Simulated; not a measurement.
# MoF6CoSr2, ωPBEh: a self-consistent calculation at fixed positions

Program: an electronic-structure code (development build), plane waves with its own PAW datasets. The cell is a known structure type with other elements put in, at an estimated volume. It was generated, and needn't be a real material.

## Input

Lengths are in Å, energies in eV and positions fractional. Keys for the starting density, mixing and convergence are left out.

```yaml
crystal:
  lattice:
    - [0.0, 4.126979, 4.126979]
    - [4.126979, 0.0, 4.126979]
    - [4.126979, 4.126979, 0.0]
  atoms:
    - { symbol: Mo, position: [0.0, 0.0, 0.0] }
    - { symbol: F, position: [0.75, 0.25, 0.25] }
    - { symbol: F, position: [0.25, 0.75, 0.25] }
    - { symbol: F, position: [0.25, 0.75, 0.75] }
    - { symbol: F, position: [0.75, 0.25, 0.75] }
    - { symbol: F, position: [0.25, 0.25, 0.75] }
    - { symbol: F, position: [0.75, 0.75, 0.25] }
    - { symbol: Co, position: [0.5, 0.5, 0.5] }
    - { symbol: Sr, position: [0.25, 0.25, 0.25] }
    - { symbol: Sr, position: [0.75, 0.75, 0.75] }
kpoints:
  mp_grid: { grid: [2, 2, 2], shift: [0, 0, 0] }
magnetization:
  spin_polarized: false
scf:
  occupations: { method: fermi_dirac, width: 0.0762 }
hamiltonian:
  pseudopotentials: { kind: paw }
  xc: wpbeh
basis:
  ecutwfc: 420
```

## Result

The hybrid ran on the mesh above. Its free energy and density were then corrected to a 4×4×4 mesh, by adding the change that a PBE run showed between the two meshes.

- Free energy: -22024.1711 eV per cell, -2202.4171 eV per atom (its zero depends on the PAW datasets)
- Valence electrons: 93
- k-points at the start of the run: 3
- Spin: not polarised

Electrons near each atom are the smooth valence density's integral over a sphere (radii in Å: Mo 1.40, F 0.96, Co 1.39, Sr 1.40). The spheres may overlap, only waves up to 11 Å⁻¹ are summed, and the values aren't ionic charges.

| Atom | Electrons |
|---|---|
| Mo 1 | 13.20 |
| F 2 | 6.78 |
| F 3 | 6.78 |
| F 4 | 6.78 |
| F 5 | 6.78 |
| F 6 | 6.78 |
| F 7 | 6.78 |
| Co 8 | 16.72 |
| Sr 9 | 7.92 |
| Sr 10 | 7.92 |

Long-wave Fourier components of the smooth valence density, as its integral over the cell times exp(-iG·r), in electrons:

| h k l | d, Å | Re | Im |
|---|---|---|---|
| 0 0 1 | 4.765 | -3.98 | 0.00 |
| 0 1 0 | 4.765 | -3.98 | 0.00 |
| 1 0 0 | 4.765 | -3.98 | 0.00 |
| 1 1 1 | 4.765 | -3.98 | 0.00 |
| 0 1 1 | 4.127 | 24.5 | 0.00 |
| 1 0 1 | 4.127 | 24.5 | 0.00 |
| 1 1 0 | 4.127 | 24.5 | 0.00 |
| 1 2 1 | 2.918 | 18.2 | 0.00 |
| 2 1 1 | 2.918 | 18.2 | 0.00 |
| 0 1 -1 | 2.918 | 18.2 | 0.00 |
| 1 0 -1 | 2.918 | 18.2 | 0.00 |
| 1 1 2 | 2.918 | 18.2 | 0.00 |
| 1 -1 0 | 2.918 | 18.2 | 0.00 |
| 0 1 2 | 2.489 | -5.14 | 0.00 |

This state isn't known to be the ground state.
